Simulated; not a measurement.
# B4YClHg2, PBE: a self-consistent calculation at fixed positions

Program: an electronic-structure code (development build), plane waves with its own PAW datasets. The cell is a known structure type with other elements put in, at an estimated volume. It was generated, and needn't be a real material.

## Input

Lengths are in Å, energies in eV and positions fractional. Keys for the starting density, mixing and convergence are left out.

```yaml
crystal:
  lattice:
    - [3.753714, 0.0, 0.0]
    - [0.0, 3.753714, 0.0]
    - [0.0, 0.0, 8.664368]
  atoms:
    - { symbol: B, position: [0.5, 0.0, 0.846] }
    - { symbol: B, position: [0.0, 0.5, 0.846] }
    - { symbol: B, position: [0.5, 0.0, 0.154] }
    - { symbol: B, position: [0.0, 0.5, 0.154] }
    - { symbol: "Y", position: [0.0, 0.0, 0.0] }
    - { symbol: Cl, position: [0.0, 0.0, 0.5] }
    - { symbol: Hg, position: [0.5, 0.5, 0.7193] }
    - { symbol: Hg, position: [0.5, 0.5, 0.2807] }
kpoints:
  mp_grid: { grid: [5, 5, 2], shift: [0.0, 0.0, 0.5] }
magnetization:
  spin_polarized: false
scf:
  occupations: { method: fermi_dirac }
  lower_state_search: "off"
hamiltonian:
  pseudopotentials: { kind: paw }
  xc: pbe
basis:
  ecutwfc: 420
```

## Result

- Free energy: -33166.7872 eV per cell, -4145.8484 eV per atom (its zero depends on the PAW datasets)
- Energy extrapolated to zero smearing: -33166.7246 eV per cell
- Valence electrons: 70
- k-points at the start of the run: 6
- Spin: not polarised

Electrons near each atom are the smooth valence density's integral over a sphere (radii in Å: B 1.15, Y 1.40, Cl 1.28, Hg 1.40). The spheres may overlap, only waves up to 11 Å⁻¹ are summed, and the values aren't ionic charges.

| Atom | Electrons |
|---|---|
| B 1 | 2.76 |
| B 2 | 2.76 |
| B 3 | 2.76 |
| B 4 | 2.76 |
| Y 5 | 9.83 |
| Cl 6 | 6.12 |
| Hg 7 | 18.90 |
| Hg 8 | 18.90 |

Long-wave Fourier components of the smooth valence density, as its integral over the cell times exp(-iG·r), in electrons:

| h k l | d, Å | Re | Im |
|---|---|---|---|
| 0 0 1 | 8.664 | 2.45 | 0.00 |
| 0 0 2 | 4.332 | -19.1 | 0.00 |
| 0 1 0 | 3.754 | -17.6 | 0.00 |
| 1 0 0 | 3.754 | -17.6 | 0.00 |
| 0 1 1 | 3.444 | 7.25 | 0.00 |
| 0 1 -1 | 3.444 | 7.25 | 0.00 |
| 1 0 1 | 3.444 | 7.25 | 0.00 |
| 1 0 -1 | 3.444 | 7.25 | 0.00 |
| 0 0 3 | 2.888 | 10.1 | 0.00 |
| 0 1 2 | 2.837 | 30.2 | 0.00 |
| 0 1 -2 | 2.837 | 30.2 | 0.00 |
| 1 0 2 | 2.837 | 30.2 | 0.00 |
| 1 0 -2 | 2.837 | 30.2 | 0.00 |
| 1 1 0 | 2.654 | 25.4 | 0.00 |

This state isn't known to be the ground state.
